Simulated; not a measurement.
# BiH5I, r2SCAN: a self-consistent calculation at fixed positions

Program: an electronic-structure code (development build), plane waves with its own PAW datasets. The system is an isolated atom, molecule or cluster in a periodic box.

## Input

Lengths are in Å, energies in eV and positions fractional. Keys for the starting density, mixing and convergence are left out.

```yaml
crystal:
  lattice:
    - [13.942675, 0.0, 0.0]
    - [0.0, 13.942675, 0.0]
    - [0.0, 0.0, 13.942675]
  atoms:
    - { symbol: Bi, position: [0.5, 0.5, 0.5] }
    - { symbol: H, position: [0.622295245, 0.5, 0.5] }
    - { symbol: H, position: [0.5, 0.622295245, 0.5] }
    - { symbol: H, position: [0.377704755, 0.5, 0.5] }
    - { symbol: H, position: [0.5, 0.377704755, 0.5] }
    - { symbol: H, position: [0.5, 0.5, 0.622295245] }
    - { symbol: I, position: [0.5, 0.5, 0.291345763] }
kpoints:
  mp_grid: { grid: [1, 1, 1], shift: [0.0, 0.0, 0.0] }
magnetization:
  spin_polarized: true
scf:
  occupations: { method: fermi_dirac }
hamiltonian:
  pseudopotentials: { kind: paw }
  xc: r2scan
basis:
  ecutwfc: 500
```

## Result

- Free energy: -20012.3480 eV per cell, -2858.9069 eV per atom (its zero depends on the PAW datasets)
- Energy extrapolated to zero smearing: -20012.3106 eV per cell
- Valence electrons: 37
- k-points at the start of the run: 1
- Spin: collinear
- Total spin moment of the cell: about -0.9 μB

Electrons near each atom are the smooth valence density's integral over a sphere (radii in Å: Bi 1.40, H 0.66, I 1.40). The spheres may overlap, only waves up to 11 Å⁻¹ are summed, and the values aren't ionic charges. The spin moments are the program's own, from other spheres that don't overlap.

| Atom | Electrons | Spin moment, μB |
|---|---|---|
| Bi 1 | 13.37 | -0.04 |
| H 2 | 0.66 | -0.18 |
| H 3 | 0.66 | -0.18 |
| H 4 | 0.66 | -0.18 |
| H 5 | 0.66 | -0.18 |
| H 6 | 0.72 | 0.01 |
| I 7 | 15.11 | 0.05 |

Long-wave Fourier components of the smooth valence density, as its integral over the cell times exp(-iG·r), in electrons:

| h k l | d, Å | Re | Im |
|---|---|---|---|
| 0 0 1 | 13.943 | -23.1 | -15.5 |
| 0 1 0 | 13.943 | -35.3 | 0.00 |
| 1 0 0 | 13.943 | -35.3 | 0.00 |
| 0 1 1 | 9.859 | 21.9 | 15.0 |
| 0 1 -1 | 9.859 | 21.9 | -15.0 |
| 1 0 1 | 9.859 | 21.9 | 15.0 |
| 1 0 -1 | 9.859 | 21.9 | -15.0 |
| 1 1 0 | 9.859 | 33.7 | 0.00 |
| 1 -1 0 | 9.859 | 33.7 | 0.00 |
| 1 1 1 | 8.050 | -20.7 | -14.6 |
| 1 1 -1 | 8.050 | -20.7 | 14.6 |
| 1 -1 1 | 8.050 | -20.7 | -14.6 |
| 1 -1 -1 | 8.050 | -20.7 | 14.6 |
| 0 0 2 | 6.971 | 3.00 | 6.70 |

This state isn't known to be the ground state.
